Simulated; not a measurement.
# Y2V2O8, PBE +U: a self-consistent calculation at fixed positions

Program: an electronic-structure code (development build), plane waves with its own PAW datasets. The cell is a known structure type with other elements put in, at an estimated volume. It was generated, and needn't be a real material.

## Input

Lengths are in Å, energies in eV and positions fractional. Keys for the starting density, mixing and convergence are left out.

```yaml
crystal:
  lattice:
    - [0.0, 5.09586149, 0.0]
    - [5.09586149, 0.0, 0.0]
    - [2.54793024, 2.54793024, -5.6749136]
  atoms:
    - { symbol: "Y", position: [0.875, 0.625, 0.75] }
    - { symbol: "Y", position: [0.125, 0.375, 0.25] }
    - { symbol: V, position: [0.375, 0.125, 0.75] }
    - { symbol: V, position: [0.625, 0.875, 0.25] }
    - { symbol: O, position: [0.7104, 0.3514, 0.5892] }
    - { symbol: O, position: [0.8514, 0.7004, 0.0892] }
    - { symbol: O, position: [0.2004, 0.0594, 0.5892] }
    - { symbol: O, position: [0.5594, 0.2104, 0.0892] }
    - { symbol: O, position: [0.2896, 0.6486, 0.4108] }
    - { symbol: O, position: [0.1486, 0.2996, 0.9108] }
    - { symbol: O, position: [0.7996, 0.9406, 0.4108] }
    - { symbol: O, position: [0.4406, 0.7896, 0.9108] }
kpoints:
  mp_grid: { grid: [4, 4, 3], shift: [0.0, 0.0, 0.5] }
magnetization:
  spin_polarized: false
scf:
  occupations: { method: methfessel_paxton, width: 0.0747 }
hamiltonian:
  pseudopotentials: { kind: paw }
  xc: pbe
  hubbard:
    projectors: all-electron-ortho-atomic
    sites: [{ species: V, l: d, u_eff: 1.42 }]
basis:
  ecutwfc: 420
```

## Result

- Free energy: -18074.7436 eV per cell, -1506.2286 eV per atom (its zero depends on the PAW datasets)
- Energy extrapolated to zero smearing: -18074.7436 eV per cell
- Valence electrons: 96
- k-points at the start of the run: 26
- Spin: not polarised

Electrons near each atom are the smooth valence density's integral over a sphere (radii in Å: Y 1.40, V 1.40, O 0.95). The spheres may overlap, only waves up to 11 Å⁻¹ are summed, and the values aren't ionic charges.

| Atom | Electrons |
|---|---|
| Y 1 | 8.81 |
| Y 2 | 8.81 |
| V 3 | 14.20 |
| V 4 | 14.20 |
| O 5 | 5.72 |
| O 6 | 5.72 |
| O 7 | 5.72 |
| O 8 | 5.72 |
| O 9 | 5.72 |
| O 10 | 5.72 |
| O 11 | 5.72 |
| O 12 | 5.72 |

Eigenvalues of the Hubbard occupation matrices (for one spin):

- V 3 3d: 0.28 0.30 0.34 0.34 0.36
- V 4 3d: 0.28 0.30 0.34 0.34 0.36

Long-wave Fourier components of the smooth valence density, as its integral over the cell times exp(-iG·r), in electrons:

| h k l | d, Å | Re | Im |
|---|---|---|---|
| 1 0 1 | 4.649 | 6.82 | 0.00 |
| 0 1 0 | 4.649 | 6.82 | 0.00 |
| 0 1 1 | 4.649 | 6.82 | 0.00 |
| 1 0 0 | 4.649 | -6.82 | 0.00 |
| 1 1 2 | 3.042 | 26.6 | 0.00 |
| 1 -1 1 | 3.042 | 26.6 | 0.00 |
| 1 1 0 | 3.042 | -26.6 | 0.00 |
| 1 -1 -1 | 3.042 | -26.6 | 0.00 |
| 0 1 2 | 3.038 | -12.7 | 0.00 |
| 0 1 -1 | 3.038 | -12.7 | 0.00 |
| 1 0 2 | 3.038 | 12.7 | 0.00 |
| 1 0 -1 | 3.038 | -12.7 | 0.00 |
| 0 0 2 | 2.837 | -10.4 | 0.00 |
| 0 2 1 | 2.548 | 2.90 | 0.00 |

This state isn't known to be the ground state.
